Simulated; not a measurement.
# Tl4Zr2S6, r2SCAN: a self-consistent calculation at fixed positions

Program: an electronic-structure code (development build), plane waves with its own PAW datasets. The cell is strained, with displaced atoms. It was generated, and needn't be a real material.

## Input

Lengths are in Å, energies in eV and positions fractional. Keys for the starting density, mixing and convergence are left out.

```yaml
crystal:
  lattice:
    - [7.919185, -0.028464, 0.000738]
    - [-0.013539, 3.822529, 0.024513]
    - [-1.336574, 0.07114, 10.736033]
  atoms:
    - { symbol: Tl, position: [0.049735, 0.262829, 0.670416] }
    - { symbol: Tl, position: [0.949368, 0.780403, 0.34107] }
    - { symbol: Tl, position: [0.762701, 0.251806, 0.015432] }
    - { symbol: Tl, position: [0.241781, 0.818447, 0.989289] }
    - { symbol: Zr, position: [0.415494, 0.219187, 0.329093] }
    - { symbol: Zr, position: [0.601948, 0.761025, 0.658741] }
    - { symbol: S, position: [0.149989, 0.236726, 0.197419] }
    - { symbol: S, position: [0.860808, 0.799082, 0.801469] }
    - { symbol: S, position: [0.500757, 0.259793, 0.77658] }
    - { symbol: S, position: [0.589078, 0.731644, 0.214753] }
    - { symbol: S, position: [0.671541, 0.21508, 0.544596] }
    - { symbol: S, position: [0.315955, 0.748432, 0.478896] }
kpoints:
  mp_grid: { grid: [3, 5, 2], shift: [0.0, 0.5, 0.0] }
magnetization:
  spin_polarized: false
scf:
  occupations: { method: fermi_dirac }
  lower_state_search: "off"
hamiltonian:
  pseudopotentials: { kind: paw }
  xc: r2scan
basis:
  ecutwfc: 500
```

## Result

- Free energy: -59671.4771 eV per cell, -4972.6231 eV per atom (its zero depends on the PAW datasets)
- Energy extrapolated to zero smearing: -59671.4766 eV per cell
- Valence electrons: 112
- k-points at the start of the run: 16
- Spin: not polarised

Electrons near each atom are the smooth valence density's integral over a sphere (radii in Å: Tl 1.40, Zr 1.40, S 1.32). The spheres may overlap, only waves up to 11 Å⁻¹ are summed, and the values aren't ionic charges.

| Atom | Electrons |
|---|---|
| Tl 1 | 11.18 |
| Tl 2 | 11.17 |
| Tl 3 | 11.14 |
| Tl 4 | 11.13 |
| Zr 5 | 9.81 |
| Zr 6 | 10.27 |
| S 7 | 5.37 |
| S 8 | 5.38 |
| S 9 | 5.43 |
| S 10 | 5.27 |
| S 11 | 5.64 |
| S 12 | 5.35 |

Long-wave Fourier components of the smooth valence density, as the integral over the cell of the density times exp(-iG·r), in electrons:

| h k l | d, Å | Re | Im |
|---|---|---|---|
| 0 0 1 | 10.736 | -4.75 | 0.63 |
| 1 0 0 | 7.859 | -1.95 | 3.50 |
| 1 0 -1 | 6.751 | 12.4 | -0.46 |
| 1 0 1 | 5.998 | -4.83 | -0.04 |
| 0 0 2 | 5.368 | -6.07 | -2.38 |
| 1 0 -2 | 4.712 | -6.92 | -3.67 |
| 1 0 2 | 4.198 | 4.60 | -0.49 |
| 2 0 0 | 3.929 | 1.43 | -3.82 |
| 2 0 -1 | 3.846 | -33.6 | -1.02 |
| 0 1 0 | 3.822 | 7.89 | -0.84 |
| 0 1 1 | 3.615 | 4.05 | -3.06 |
| 0 1 -1 | 3.587 | -1.16 | -0.45 |
| 0 0 3 | 3.579 | 30.7 | -0.07 |
| 2 0 1 | 3.551 | -9.67 | 1.99 |

This state isn't known to be the ground state.
